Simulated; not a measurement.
# Cu4Se8Co8, BLYP: a self-consistent calculation at fixed positions

Program: an electronic-structure code (development build), plane waves with its own PAW datasets. The cell is disordered. It was generated, and needn't be a real material.

## Input

Lengths are in Å, energies in eV and positions fractional. Keys for the starting density, mixing and convergence are left out.

```yaml
crystal:
  lattice:
    - [7.412732, 0.671946, 0.035589]
    - [-0.802403, 7.458816, 0.116338]
    - [0.641889, -0.979857, 6.406725]
  atoms:
    - { symbol: Cu, position: [0.429562, 0.583852, 0.07988], spin: 1.0 }
    - { symbol: Cu, position: [0.696566, 0.094264, 0.231925], spin: 1.0 }
    - { symbol: Cu, position: [0.61029, 0.066401, 0.745492], spin: 1.0 }
    - { symbol: Cu, position: [0.151665, 0.671727, 0.875219], spin: 1.0 }
    - { symbol: Se, position: [0.097892, 0.328658, 0.727195] }
    - { symbol: Se, position: [0.854823, 0.867994, 0.928198] }
    - { symbol: Se, position: [0.824667, 0.521534, 0.902779] }
    - { symbol: Se, position: [0.913016, 0.001169, 0.497502] }
    - { symbol: Se, position: [0.014239, 0.24892, 0.274691] }
    - { symbol: Se, position: [0.145884, 0.99384, 0.761334] }
    - { symbol: Se, position: [0.366908, 0.055087, 0.455607] }
    - { symbol: Se, position: [0.603085, 0.786259, 0.365288] }
    - { symbol: Co, position: [0.291303, 0.240524, 0.013174], spin: 3.0 }
    - { symbol: Co, position: [0.413358, 0.927508, 0.058297], spin: 3.0 }
    - { symbol: Co, position: [0.001265, 0.594801, 0.243929], spin: 3.0 }
    - { symbol: Co, position: [0.461566, 0.380703, 0.717517], spin: 3.0 }
    - { symbol: Co, position: [0.586266, 0.711392, 0.743989], spin: 3.0 }
    - { symbol: Co, position: [0.771114, 0.447097, 0.506691], spin: 3.0 }
    - { symbol: Co, position: [0.465807, 0.359935, 0.331996], spin: 3.0 }
    - { symbol: Co, position: [0.280486, 0.661793, 0.474347], spin: 3.0 }
kpoints:
  mp_grid: { grid: [3, 3, 3], shift: [0.0, 0.0, 0.5] }
magnetization:
  spin_polarized: true
scf:
  occupations: { method: fermi_dirac }
hamiltonian:
  pseudopotentials: { kind: paw }
  xc: blyp
basis:
  ecutwfc: 420
```

## Result

- Free energy: -111440.2035 eV per cell, -5572.0102 eV per atom (its zero depends on the PAW datasets)
- Energy extrapolated to zero smearing: -111439.8008 eV per cell
- Valence electrons: 340
- k-points at the start of the run: 14
- Spin: collinear

Electrons near each atom are the smooth valence density's integral over a sphere (radii in Å: Cu 1.40, Se 1.40, Co 1.39). The spheres may overlap, only waves up to 11 Å⁻¹ are summed, and the values aren't ionic charges. The spin moments are the program's own, from other spheres that don't overlap.

| Atom | Electrons | Spin moment, μB |
|---|---|---|
| Cu 1 | 18.49 | 0.04 |
| Cu 2 | 18.42 | 0.00 |
| Cu 3 | 18.29 | 0.02 |
| Cu 4 | 18.43 | 0.01 |
| Se 5 | 15.02 | 0.00 |
| Se 6 | 15.03 | 0.03 |
| Se 7 | 15.01 | 0.03 |
| Se 8 | 15.01 | -0.04 |
| Se 9 | 15.02 | 0.01 |
| Se 10 | 15.12 | 0.00 |
| Se 11 | 15.02 | 0.01 |
| Se 12 | 14.97 | 0.03 |
| Co 13 | 16.41 | 1.61 |
| Co 14 | 16.26 | 1.79 |
| Co 15 | 16.13 | 1.85 |
| Co 16 | 16.36 | 1.79 |
| Co 17 | 16.38 | 1.63 |
| Co 18 | 16.26 | 1.83 |
| Co 19 | 16.34 | 1.83 |
| Co 20 | 16.12 | 1.89 |

Long-wave Fourier components of the smooth valence density, as its integral over the cell times exp(-iG·r), in electrons:

| h k l | d, Å | Re | Im |
|---|---|---|---|
| 0 1 0 | 7.424 | -4.71 | 3.21 |
| 1 0 0 | 7.413 | -30.9 | -7.68 |
| 0 0 1 | 6.419 | 1.52 | 11.0 |
| 1 -1 0 | 5.256 | -0.60 | 14.7 |
| 0 1 -1 | 5.244 | 6.55 | 16.3 |
| 1 1 0 | 5.236 | -11.8 | 10.6 |
| 1 0 1 | 5.079 | 9.67 | -11.1 |
| 1 0 -1 | 4.655 | -3.27 | -23.4 |
| 0 1 1 | 4.543 | -14.6 | 20.4 |
| 1 -1 1 | 4.439 | 20.6 | 17.0 |
| 1 1 -1 | 4.138 | -25.6 | 12.3 |
| 1 1 1 | 3.981 | -16.9 | 12.8 |
| 1 -1 -1 | 3.774 | -15.3 | -20.9 |
| 0 2 0 | 3.712 | 20.9 | -22.5 |

This state isn't known to be the ground state.
